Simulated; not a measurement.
# CaH3Ba2, PBE: a self-consistent calculation at fixed positions

Program: an electronic-structure code (development build), plane waves with its own PAW datasets. The cell is a known structure type with other elements put in, then strained and with its atoms displaced. It was generated, and needn't be a real material.

## Input

Lengths are in Å, energies in eV and positions fractional. Keys for the starting density, mixing and convergence are left out.

```yaml
crystal:
  lattice:
    - [2.183656, 3.811185, -0.080847]
    - [-2.224131, 3.834553, -0.097209]
    - [0.027747, -0.174325, 7.485771]
  atoms:
    - { symbol: Ca, position: [0.963162, 0.06473, 0.522388] }
    - { symbol: H, position: [0.41567, 0.321786, 0.142521] }
    - { symbol: H, position: [0.636649, 0.700774, 0.887663] }
    - { symbol: H, position: [0.019966, 0.00296, 0.01547] }
    - { symbol: Ba, position: [0.37443, 0.317964, 0.78626] }
    - { symbol: Ba, position: [0.715796, 0.67563, 0.256015] }
kpoints:
  mp_grid: { grid: [5, 5, 3], shift: [0.5, 0.0, 0.5] }
magnetization:
  spin_polarized: false
scf:
  occupations: { method: fermi_dirac }
  lower_state_search: "off"
hamiltonian:
  pseudopotentials: { kind: paw }
  xc: pbe
basis:
  ecutwfc: 420
```

## Result

- Free energy: -13761.9469 eV per cell, -2293.6578 eV per atom (its zero depends on the PAW datasets)
- Energy extrapolated to zero smearing: -13761.8840 eV per cell
- Valence electrons: 33
- k-points at the start of the run: 38
- Spin: not polarised

Electrons near each atom are the smooth valence density's integral over a sphere (radii in Å: Ca 1.40, H 0.66, Ba 1.40). The spheres may overlap, only waves up to 11 Å⁻¹ are summed, and the values aren't ionic charges.

| Atom | Electrons |
|---|---|
| Ca 1 | 8.59 |
| H 2 | 0.61 |
| H 3 | 0.61 |
| H 4 | 0.55 |
| Ba 5 | 7.44 |
| Ba 6 | 7.42 |

Long-wave Fourier components of the smooth valence density, as its integral over the cell times exp(-iG·r), in electrons:

| h k l | d, Å | Re | Im |
|---|---|---|---|
| 0 0 1 | 7.479 | -4.82 | 0.81 |
| 0 1 0 | 3.835 | 1.90 | -2.64 |
| 1 1 0 | 3.820 | 1.17 | 0.38 |
| 1 0 0 | 3.801 | 1.29 | 2.91 |
| 0 0 2 | 3.740 | -1.73 | 0.44 |
| 1 1 -1 | 3.468 | -0.45 | -0.47 |
| 0 1 -1 | 3.454 | -12.3 | 0.46 |
| 1 0 -1 | 3.412 | -12.5 | -1.03 |
| 0 1 1 | 3.372 | 1.14 | 2.52 |
| 1 0 1 | 3.365 | -0.59 | -3.04 |
| 1 1 1 | 3.339 | -10.5 | 4.09 |
| 1 1 -2 | 2.737 | 8.66 | 0.64 |
| 0 1 -2 | 2.718 | 8.46 | 0.07 |
| 1 0 -2 | 2.689 | 7.67 | 2.48 |

This state isn't known to be the ground state.
